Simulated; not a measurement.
# Tl4Hf2S6, a composed functional: a self-consistent calculation at fixed positions

Program: an electronic-structure code (development build), plane waves with its own PAW datasets. The cell is a known structure type with other elements put in, at an estimated volume. It was generated, and needn't be a real material.

## Input

Lengths are in Å, energies in eV and positions fractional. Keys for the starting density, mixing and convergence are left out.

```yaml
crystal:
  lattice:
    - [7.898552, 0.0, 0.0]
    - [0.0, 3.759425, 0.0]
    - [-1.331423, 0.0, 10.202609]
  atoms:
    - { symbol: Tl, position: [0.06445, 0.25, 0.65805] }
    - { symbol: Tl, position: [0.93555, 0.75, 0.34195] }
    - { symbol: Tl, position: [0.74973, 0.25, 0.00293] }
    - { symbol: Tl, position: [0.25027, 0.75, 0.99707] }
    - { symbol: Hf, position: [0.4096, 0.25, 0.33423] }
    - { symbol: Hf, position: [0.5904, 0.75, 0.66577] }
    - { symbol: S, position: [0.13036, 0.25, 0.19044] }
    - { symbol: S, position: [0.86964, 0.75, 0.80956] }
    - { symbol: S, position: [0.45271, 0.25, 0.78917] }
    - { symbol: S, position: [0.54729, 0.75, 0.21083] }
    - { symbol: S, position: [0.69076, 0.25, 0.51355] }
    - { symbol: S, position: [0.30924, 0.75, 0.48645] }
kpoints:
  mp_grid: { grid: [3, 5, 2], shift: [0.0, 0.0, 0.0] }
magnetization:
  spin_polarized: false
scf:
  occupations: { method: fermi_dirac }
  lower_state_search: "off"
hamiltonian:
  pseudopotentials: { kind: paw }
  xc: { exchange: r2scan, correlation: pbesol }
basis:
  ecutwfc: 500
```

## Result

- Free energy: -82848.2171 eV per cell, -6904.0181 eV per atom (its zero depends on the PAW datasets)
- Energy extrapolated to zero smearing: -82848.2169 eV per cell
- Valence electrons: 140
- k-points at the start of the run: 12
- Spin: not polarised

Electrons near each atom are the smooth valence density's integral over a sphere (radii in Å: Tl 1.40, Hf 1.40, S 1.32). The spheres may overlap, only waves up to 11 Å⁻¹ are summed, and the values aren't ionic charges.

| Atom | Electrons |
|---|---|
| Tl 1 | 11.17 |
| Tl 2 | 11.17 |
| Tl 3 | 11.18 |
| Tl 4 | 11.18 |
| Hf 5 | 23.78 |
| Hf 6 | 23.78 |
| S 7 | 5.38 |
| S 8 | 5.38 |
| S 9 | 5.40 |
| S 10 | 5.40 |
| S 11 | 5.46 |
| S 12 | 5.46 |

Long-wave Fourier components of the smooth valence density, as its integral over the cell times exp(-iG·r), in electrons:

| h k l | d, Å | Re | Im |
|---|---|---|---|
| 0 0 1 | 10.203 | -18.4 | 0.00 |
| 1 0 0 | 7.832 | -26.1 | 0.00 |
| 1 0 -1 | 6.642 | 31.5 | 0.00 |
| 1 0 1 | 5.857 | -6.08 | 0.00 |
| 0 0 2 | 5.101 | -15.3 | 0.00 |
| 1 0 -2 | 4.552 | -1.67 | 0.00 |
| 1 0 2 | 4.042 | 21.6 | 0.00 |
| 2 0 0 | 3.916 | 11.5 | 0.00 |
| 2 0 -1 | 3.825 | -56.0 | 0.00 |
| 0 1 1 | 3.528 | -18.7 | 0.00 |
| 0 1 -1 | 3.528 | 18.7 | 0.00 |
| 2 0 1 | 3.507 | 5.71 | 0.00 |
| 0 0 3 | 3.401 | 51.8 | 0.00 |
| 1 1 0 | 3.389 | -11.1 | 0.00 |

This state isn't known to be the ground state.
